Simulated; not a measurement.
# F6KVCs2, r2SCAN: a self-consistent calculation at fixed positions

Program: an electronic-structure code (development build), plane waves with its own PAW datasets. The cell is strained, with displaced atoms. It was generated, and needn't be a real material.

## Input

Lengths are in Å, energies in eV and positions fractional. Keys for the starting density, mixing and convergence are left out.

```yaml
crystal:
  lattice:
    - [0.012358, 4.713004, 4.610518]
    - [4.653314, -0.028872, 4.651748]
    - [4.634012, 4.734932, -0.00957]
  atoms:
    - { symbol: F, position: [0.79131, 0.209465, 0.216562] }
    - { symbol: F, position: [0.214647, 0.783599, 0.217346] }
    - { symbol: F, position: [0.220543, 0.784787, 0.782183] }
    - { symbol: F, position: [0.783751, 0.221497, 0.785288] }
    - { symbol: F, position: [0.219019, 0.21491, 0.776031] }
    - { symbol: F, position: [0.792351, 0.782129, 0.209322] }
    - { symbol: K, position: [0.495951, 0.495579, 0.505268] }
    - { symbol: V, position: [0.999261, 0.999255, 0.002449] }
    - { symbol: Cs, position: [0.252369, 0.237986, 0.259924] }
    - { symbol: Cs, position: [0.744911, 0.751755, 0.747342] }
kpoints:
  mp_grid: { grid: [4, 4, 4], shift: [0.0, 0.5, 0.5] }
magnetization:
  spin_polarized: false
scf:
  occupations: { method: cold, width: 0.0132 }
  lower_state_search: "off"
hamiltonian:
  pseudopotentials: { kind: paw }
  xc: r2scan
basis:
  ecutwfc: 500
```

## Result

- Free energy: -20702.6286 eV per cell, -2070.2629 eV per atom (its zero depends on the PAW datasets)
- Energy extrapolated to zero smearing: -20702.6280 eV per cell
- Valence electrons: 82
- k-points at the start of the run: 32
- Spin: not polarised

Electrons near each atom are the smooth valence density's integral over a sphere (radii in Å: F 0.96, K 1.40, V 1.40, Cs 1.40). The spheres may overlap, only waves up to 11 Å⁻¹ are summed, and the values aren't ionic charges.

| Atom | Electrons |
|---|---|
| F 1 | 6.72 |
| F 2 | 6.71 |
| F 3 | 6.72 |
| F 4 | 6.71 |
| F 5 | 6.72 |
| F 6 | 6.72 |
| K 7 | 7.85 |
| V 8 | 12.41 |
| Cs 9 | 6.68 |
| Cs 10 | 6.68 |

Long-wave Fourier components of the smooth valence density, as its integral over the cell times exp(-iG·r), in electrons:

| h k l | d, Å | Re | Im |
|---|---|---|---|
| 0 1 0 | 5.427 | 12.6 | -0.09 |
| 0 0 1 | 5.396 | 11.4 | 0.22 |
| 1 1 1 | 5.383 | 12.9 | -0.24 |
| 1 0 0 | 5.363 | 12.1 | -0.36 |
| 1 0 1 | 4.738 | 20.2 | -0.26 |
| 0 1 1 | 4.637 | 20.3 | -0.10 |
| 1 1 0 | 4.636 | 20.3 | -0.07 |
| 0 1 -1 | 3.332 | 11.7 | 1.55 |
| 1 -1 0 | 3.317 | 11.8 | -0.36 |
| 1 1 2 | 3.312 | 11.9 | 0.89 |
| 2 1 1 | 3.296 | 11.9 | 0.13 |
| 1 2 1 | 3.290 | 11.9 | -0.14 |
| 1 0 -1 | 3.267 | 11.7 | 2.16 |
| 1 -1 1 | 2.857 | 0.87 | -0.14 |

This state isn't known to be the ground state.
